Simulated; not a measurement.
# Sb2Eu2Mn2F2, PBE: a self-consistent calculation at fixed positions

Program: an electronic-structure code (development build), plane waves with its own PAW datasets. The cell matches entry 1548554 of the Crystallography Open Database, at 0.995 times its volume per atom.

## Input

Lengths are in Å, energies in eV and positions fractional. Keys for the starting density, mixing and convergence are left out.

```yaml
crystal:
  lattice:
    - [4.305025, 0.0, 0.0]
    - [0.0, 4.305025, 0.0]
    - [0.0, 0.0, 9.420241]
  atoms:
    - { symbol: Sb, position: [0.0, 0.5, 0.31903] }
    - { symbol: Sb, position: [0.5, 0.0, 0.68097] }
    - { symbol: Eu, position: [0.5, 0.0, 0.13954] }
    - { symbol: Eu, position: [0.0, 0.5, 0.86046] }
    - { symbol: Mn, position: [0.0, 0.0, 0.5] }
    - { symbol: Mn, position: [0.5, 0.5, 0.5] }
    - { symbol: F, position: [0.5, 0.5, 0.0] }
    - { symbol: F, position: [0.0, 0.0, 0.0] }
kpoints:
  mp_grid: { grid: [4, 4, 2], shift: [0.0, 0.0, 0.5] }
magnetization:
  spin_polarized: false
scf:
  occupations: { method: fermi_dirac }
  lower_state_search: "off"
hamiltonian:
  pseudopotentials: { kind: paw }
  xc: pbe
basis:
  ecutwfc: 420
```

## Result

- Free energy: -39908.0965 eV per cell, -4988.5121 eV per atom (its zero depends on the PAW datasets)
- Energy extrapolated to zero smearing: -39907.0524 eV per cell
- Valence electrons: 108
- k-points at the start of the run: 6
- Spin: not polarised

Electrons near each atom are the smooth valence density's integral over a sphere (radii in Å: Sb 1.40, Eu 1.40, Mn 1.40, F 0.96). The spheres may overlap, only waves up to 11 Å⁻¹ are summed, and the values aren't ionic charges.

| Atom | Electrons |
|---|---|
| Sb 1 | 13.20 |
| Sb 2 | 13.20 |
| Eu 3 | 14.67 |
| Eu 4 | 14.67 |
| Mn 5 | 14.19 |
| Mn 6 | 14.19 |
| F 7 | 6.71 |
| F 8 | 6.71 |

Long-wave Fourier components of the smooth valence density, as its integral over the cell times exp(-iG·r), in electrons:

| h k l | d, Å | Re | Im |
|---|---|---|---|
| 0 0 1 | 9.420 | -6.89 | 0.00 |
| 0 0 2 | 4.710 | 18.1 | 0.00 |
| 0 1 1 | 3.916 | 0.00 | 1.47 |
| 0 1 -1 | 3.916 | 0.00 | -1.47 |
| 1 0 1 | 3.916 | 0.00 | -1.47 |
| 1 0 -1 | 3.916 | 0.00 | 1.47 |
| 0 1 2 | 3.178 | 0.00 | -34.0 |
| 0 1 -2 | 3.178 | 0.00 | 34.0 |
| 1 0 2 | 3.178 | 0.00 | 34.0 |
| 1 0 -2 | 3.178 | 0.00 | -34.0 |
| 0 0 3 | 3.140 | -9.92 | 0.00 |
| 1 1 0 | 3.044 | -5.62 | 0.00 |
| 1 -1 0 | 3.044 | -5.62 | 0.00 |
| 1 1 1 | 2.897 | -14.3 | 0.00 |

This state isn't known to be the ground state.
